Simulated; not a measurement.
# Sc2Cu2, PBE: a self-consistent calculation at fixed positions

Program: an electronic-structure code (development build), plane waves with its own PAW datasets. The cell is strained, with displaced atoms. It was generated, and needn't be a real material.

## Input

Lengths are in Å, energies in eV and positions fractional. Keys for the starting density, mixing and convergence are left out.

```yaml
crystal:
  lattice:
    - [6.409906, -0.055485, -0.007138]
    - [-0.027743, 3.319779, 0.060935]
    - [-0.003569, 0.060935, 3.253594]
  atoms:
    - { symbol: Sc, position: [0.254238, 0.515495, 0.514177] }
    - { symbol: Sc, position: [0.748626, 0.505553, 0.516424] }
    - { symbol: Cu, position: [0.009848, 0.00222, 0.000889] }
    - { symbol: Cu, position: [0.506433, 0.010234, 0.989538] }
kpoints:
  mp_grid: { grid: [3, 5, 6], shift: [0.5, 0.0, 0.0] }
magnetization:
  spin_polarized: false
scf:
  occupations: { method: fermi_dirac }
  lower_state_search: "off"
hamiltonian:
  pseudopotentials: { kind: paw }
  xc: pbe
basis:
  ecutwfc: 420
```

## Result

- Free energy: -17523.1355 eV per cell, -4380.7839 eV per atom (its zero depends on the PAW datasets)
- Energy extrapolated to zero smearing: -17523.0949 eV per cell
- Valence electrons: 60
- k-points at the start of the run: 46
- Spin: not polarised

Electrons near each atom are the smooth valence density's integral over a sphere (radii in Å: Sc 1.40, Cu 1.40). The spheres may overlap, only waves up to 11 Å⁻¹ are summed, and the values aren't ionic charges.

| Atom | Electrons |
|---|---|
| Sc 1 | 9.54 |
| Sc 2 | 9.52 |
| Cu 3 | 18.51 |
| Cu 4 | 18.54 |

Long-wave Fourier components of the smooth valence density, as its integral over the cell times exp(-iG·r), in electrons:

| h k l | d, Å | Re | Im |
|---|---|---|---|
| 1 0 0 | 6.409 | -0.35 | -0.38 |
| 0 1 0 | 3.318 | 16.8 | -0.29 |
| 0 0 1 | 3.252 | 16.8 | 2.22 |
| 2 0 0 | 3.205 | 16.6 | -2.84 |
| 1 -1 0 | 2.967 | -0.18 | -1.05 |
| 1 1 0 | 2.926 | 0.64 | 0.38 |
| 1 0 -1 | 2.902 | 0.36 | 0.75 |
| 1 0 1 | 2.898 | 0.10 | -1.35 |
| 0 1 1 | 2.367 | 35.3 | -1.84 |
| 2 -1 0 | 2.325 | 34.9 | -1.12 |
| 2 1 0 | 2.286 | 34.2 | -4.32 |
| 2 0 -1 | 2.284 | 34.3 | -2.55 |
| 2 0 1 | 2.281 | 34.3 | -2.88 |
| 0 1 -1 | 2.280 | 34.3 | -1.44 |

This state isn't known to be the ground state.
